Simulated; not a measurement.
# ReRb2Br6, PBE +U: a self-consistent calculation at fixed positions

Program: an electronic-structure code (development build), plane waves with its own PAW datasets. The cell is a known structure type with other elements put in, at an estimated volume. It was generated, and needn't be a real material.

## Input

Lengths are in Å, energies in eV and positions fractional. Keys for the starting density, mixing and convergence are left out.

```yaml
crystal:
  lattice:
    - [0.0, 5.41498938, 5.41498938]
    - [5.41498938, 0.0, 5.41498938]
    - [5.41498938, 5.41498938, 0.0]
  atoms:
    - { symbol: Re, position: [0.0, 0.0, 0.0], spin: 3.0 }
    - { symbol: Rb, position: [0.25, 0.25, 0.25] }
    - { symbol: Rb, position: [0.75, 0.75, 0.75] }
    - { symbol: Br, position: [0.767314525, 0.232685475, 0.232685475] }
    - { symbol: Br, position: [0.232685475, 0.767314525, 0.767314525] }
    - { symbol: Br, position: [0.232685475, 0.767314525, 0.232685475] }
    - { symbol: Br, position: [0.767314525, 0.232685475, 0.767314525] }
    - { symbol: Br, position: [0.232685475, 0.232685475, 0.767314525] }
    - { symbol: Br, position: [0.767314525, 0.767314525, 0.232685475] }
kpoints:
  mp_grid: { grid: [3, 3, 3], shift: [0.0, 0.0, 0.0] }
magnetization:
  spin_polarized: true
scf:
  occupations: { method: fermi_dirac, width: 0.0191 }
hamiltonian:
  pseudopotentials: { kind: paw }
  xc: pbe
  hubbard:
    projectors: all-electron-ortho-atomic
    sites: [{ species: Re, l: d, u_eff: 1.38 }]
basis:
  ecutwfc: 420
```

## Result

- Free energy: -34109.9653 eV per cell, -3789.9961 eV per atom (its zero depends on the PAW datasets)
- Energy extrapolated to zero smearing: -34109.9653 eV per cell
- Valence electrons: 75
- k-points at the start of the run: 4
- Spin: collinear
- Total spin moment of the cell: about 3.0 μB

Electrons near each atom are the smooth valence density's integral over a sphere (radii in Å: Re 1.40, Rb 1.40, Br 1.40). The spheres may overlap, only waves up to 11 Å⁻¹ are summed, and the values aren't ionic charges. The spin moments are the program's own, from other spheres that don't overlap.

| Atom | Electrons | Spin moment, μB |
|---|---|---|
| Re 1 | 13.43 | 1.97 |
| Rb 2 | 7.43 | 0.01 |
| Rb 3 | 7.43 | 0.01 |
| Br 4 | 6.12 | 0.03 |
| Br 5 | 6.12 | 0.03 |
| Br 6 | 6.12 | 0.03 |
| Br 7 | 6.12 | 0.03 |
| Br 8 | 6.12 | 0.03 |
| Br 9 | 6.12 | 0.03 |

Eigenvalues of the Hubbard occupation matrices (spin up; spin down):

- Re 1 5d: 0.51 0.51 0.99 0.99 0.99; 0.20 0.20 0.20 0.43 0.43

Long-wave Fourier components of the smooth valence density, as its integral over the cell times exp(-iG·r), in electrons:

| h k l | d, Å | Re | Im |
|---|---|---|---|
| 0 0 1 | 6.253 | 16.5 | 0.00 |
| 0 1 0 | 6.253 | 16.5 | 0.00 |
| 1 0 0 | 6.253 | 16.5 | 0.00 |
| 1 1 1 | 6.253 | 16.5 | 0.00 |
| 0 1 1 | 5.415 | 9.60 | 0.00 |
| 1 0 1 | 5.415 | 9.60 | 0.00 |
| 1 1 0 | 5.415 | 9.60 | 0.00 |
| 0 1 -1 | 3.829 | 12.8 | 0.00 |
| 1 0 -1 | 3.829 | 12.8 | 0.00 |
| 1 1 2 | 3.829 | 12.8 | 0.00 |
| 1 2 1 | 3.829 | 12.8 | 0.00 |
| 1 -1 0 | 3.829 | 12.8 | 0.00 |
| 2 1 1 | 3.829 | 12.8 | 0.00 |
| 0 1 2 | 3.265 | 8.09 | 0.00 |

This state isn't known to be the ground state.
